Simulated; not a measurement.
# SbLu, r2SCAN: a self-consistent calculation at fixed positions

Program: an electronic-structure code (development build), plane waves with its own PAW datasets. The cell is a known structure type with other elements put in, then strained and with its atoms displaced. It was generated, and needn't be a real material.

## Input

Lengths are in Å, energies in eV and positions fractional. Keys for the starting density, mixing and convergence are left out.

```yaml
crystal:
  lattice:
    - [2.757594, 1.535016, 2.278397]
    - [-2.682798, 1.549705, 2.177726]
    - [0.05012, -3.157103, 2.278573]
  atoms:
    - { symbol: Sb, position: [0.975249, 0.974825, 0.977039] }
    - { symbol: Lu, position: [0.438201, 0.534806, 0.559716] }
kpoints:
  mp_grid: { grid: [5, 5, 5], shift: [0.0, 0.0, 0.0] }
magnetization:
  spin_polarized: false
scf:
  occupations: { method: cold, width: 0.0555 }
  lower_state_search: "off"
hamiltonian:
  pseudopotentials: { kind: paw }
  xc: r2scan
basis:
  ecutwfc: 500
```

## Result

- Free energy: -21244.1003 eV per cell, -10622.0501 eV per atom (its zero depends on the PAW datasets)
- Energy extrapolated to zero smearing: -21244.1006 eV per cell
- Valence electrons: 40
- k-points at the start of the run: 63
- Spin: not polarised

Electrons near each atom are the smooth valence density's integral over a sphere (radii in Å: Sb 1.40, Lu 1.40). The spheres may overlap, only waves up to 11 Å⁻¹ are summed, and the values aren't ionic charges.

| Atom | Electrons |
|---|---|
| Sb 1 | 13.23 |
| Lu 2 | 22.74 |

Long-wave Fourier components of the smooth valence density, as its integral over the cell times exp(-iG·r), in electrons:

| h k l | d, Å | Re | Im |
|---|---|---|---|
| 0 0 1 | 3.892 | -7.40 | 8.75 |
| 1 0 0 | 3.890 | -7.31 | -5.72 |
| 0 1 0 | 3.787 | -8.27 | 5.89 |
| 1 0 1 | 2.796 | 24.4 | 2.68 |
| 0 1 -1 | 2.720 | 24.1 | 2.64 |
| 1 -1 0 | 2.719 | 21.4 | 9.18 |
| 1 0 -1 | 2.709 | 19.7 | 11.2 |
| 1 1 0 | 2.709 | 23.6 | 5.22 |
| 0 1 1 | 2.708 | 21.0 | -6.61 |
| 1 -1 1 | 2.256 | -7.12 | -2.28 |
| 1 1 1 | 2.243 | -7.82 | 5.76 |
| 1 1 -1 | 2.204 | -5.46 | -6.05 |
| 1 -1 -1 | 2.203 | -1.40 | -12.4 |
| 0 0 2 | 1.946 | 14.3 | -6.75 |

This state isn't known to be the ground state.
